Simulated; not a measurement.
# Mo4, PBE: a self-consistent calculation at fixed positions

Program: an electronic-structure code (development build), plane waves with its own PAW datasets. The cell is disordered. It was generated, and needn't be a real material.

## Input

Lengths are in Å, energies in eV and positions fractional. Keys for the starting density, mixing and convergence are left out.

```yaml
crystal:
  lattice:
    - [5.069794, -0.730387, 0.921346]
    - [-0.20573, 3.342253, -0.589964]
    - [0.206702, 0.886435, 4.098332]
  atoms:
    - { symbol: Mo, position: [0.2135, 0.438801, 0.185424] }
    - { symbol: Mo, position: [0.731485, 0.543724, 0.448476] }
    - { symbol: Mo, position: [0.826201, 0.032575, 0.912099] }
    - { symbol: Mo, position: [0.308216, 0.927652, 0.649047] }
kpoints:
  mp_grid: { grid: [4, 6, 5], shift: [0.0, 0.5, 0.5] }
magnetization:
  spin_polarized: false
scf:
  occupations: { method: fermi_dirac }
  lower_state_search: "off"
hamiltonian:
  pseudopotentials: { kind: paw }
  xc: pbe
basis:
  ecutwfc: 420
```

## Result

- Free energy: -19821.5534 eV per cell, -4955.3883 eV per atom (its zero depends on the PAW datasets)
- Energy extrapolated to zero smearing: -19821.4861 eV per cell
- Valence electrons: 56
- k-points at the start of the run: 60
- Spin: not polarised

Electrons near each atom are the smooth valence density's integral over a sphere (radii in Å: Mo 1.40). The spheres may overlap, only waves up to 11 Å⁻¹ are summed, and the values aren't ionic charges.

| Atom | Electrons |
|---|---|
| Mo 1 | 12.69 |
| Mo 2 | 12.78 |
| Mo 3 | 12.69 |
| Mo 4 | 12.78 |

Long-wave Fourier components of the smooth valence density, as its integral over the cell times exp(-iG·r), in electrons:

| h k l | d, Å | Re | Im |
|---|---|---|---|
| 1 0 0 | 4.960 | 2.38 | -0.30 |
| 0 0 1 | 4.107 | -2.98 | 0.94 |
| 1 0 1 | 3.539 | 4.61 | -2.12 |
| 0 1 0 | 3.300 | -0.10 | 1.12 |
| 1 -1 0 | 3.111 | 0.59 | 2.70 |
| 1 0 -1 | 2.886 | 8.09 | 1.49 |
| 0 1 1 | 2.682 | 2.33 | 10.6 |
| 1 -1 1 | 2.543 | 6.49 | 11.3 |
| 1 1 0 | 2.487 | -0.08 | -2.37 |
| 2 0 0 | 2.480 | -19.4 | 4.94 |
| 0 1 -1 | 2.475 | 8.24 | -19.7 |
| 1 -1 -1 | 2.422 | -1.73 | 18.8 |
| 2 0 1 | 2.346 | -5.16 | 3.20 |
| 1 1 1 | 2.302 | 6.78 | 19.1 |

This state isn't known to be the ground state.
